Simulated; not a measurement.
# Nd2Ni2Si4, r2SCAN: a self-consistent calculation at fixed positions

Program: an electronic-structure code (development build), plane waves with its own PAW datasets. The cell is a known structure type with other elements put in, at an estimated volume. It was generated, and needn't be a real material.

## Input

Lengths are in Å, energies in eV and positions fractional. Keys for the starting density, mixing and convergence are left out.

```yaml
crystal:
  lattice:
    - [4.10536101, 0.0, 0.0]
    - [2.05268, -8.5172121, 0.0]
    - [0.0, 0.0, -4.02873773]
  atoms:
    - { symbol: Nd, position: [0.1043, 0.7914, 0.75] }
    - { symbol: Nd, position: [0.8957, 0.2086, 0.25] }
    - { symbol: Ni, position: [0.7502, 0.4996, 0.75] }
    - { symbol: Ni, position: [0.2498, 0.5004, 0.25] }
    - { symbol: Si, position: [0.464, 0.072, 0.75] }
    - { symbol: Si, position: [0.536, 0.928, 0.25] }
    - { symbol: Si, position: [0.319, 0.362, 0.75] }
    - { symbol: Si, position: [0.681, 0.638, 0.25] }
kpoints:
  mp_grid: { grid: [5, 2, 5], shift: [0.0, 0.5, 0.0] }
magnetization:
  spin_polarized: false
scf:
  occupations: { method: fermi_dirac }
  lower_state_search: standard
hamiltonian:
  pseudopotentials: { kind: paw }
  xc: r2scan
basis:
  ecutwfc: 500
```

## Result

- Free energy: -28938.0209 eV per cell, -3617.2526 eV per atom (its zero depends on the PAW datasets)
- Energy extrapolated to zero smearing: -28937.6471 eV per cell
- Valence electrons: 80
- k-points at the start of the run: 15
- Spin: not polarised

Electrons near each atom are the smooth valence density's integral over a sphere (radii in Å: Nd 1.40, Ni 1.38, Si 1.40). The spheres may overlap, only waves up to 11 Å⁻¹ are summed, and the values aren't ionic charges.

| Atom | Electrons |
|---|---|
| Nd 1 | 11.56 |
| Nd 2 | 11.56 |
| Ni 3 | 17.88 |
| Ni 4 | 17.88 |
| Si 5 | 3.57 |
| Si 6 | 3.57 |
| Si 7 | 3.59 |
| Si 8 | 3.59 |

Long-wave Fourier components of the smooth valence density, as its integral over the cell times exp(-iG·r), in electrons:

| h k l | d, Å | Re | Im |
|---|---|---|---|
| 0 1 0 | 8.517 | -26.5 | 0.00 |
| 0 2 0 | 4.259 | 17.1 | 0.00 |
| 1 1 0 | 3.991 | 8.52 | 0.00 |
| 1 0 0 | 3.991 | 8.52 | 0.00 |
| 0 1 1 | 3.642 | -11.4 | 0.00 |
| 0 1 -1 | 3.642 | 11.4 | 0.00 |
| 1 2 0 | 3.327 | -5.19 | 0.00 |
| 1 -1 0 | 3.327 | -5.19 | 0.00 |
| 0 2 1 | 2.927 | -6.76 | 0.00 |
| 0 2 -1 | 2.927 | 6.76 | 0.00 |
| 0 3 0 | 2.839 | -33.0 | 0.00 |
| 1 0 1 | 2.835 | -17.3 | 0.00 |
| 1 0 -1 | 2.835 | 17.3 | 0.00 |
| 1 1 1 | 2.835 | 17.3 | 0.00 |

This state isn't known to be the ground state.
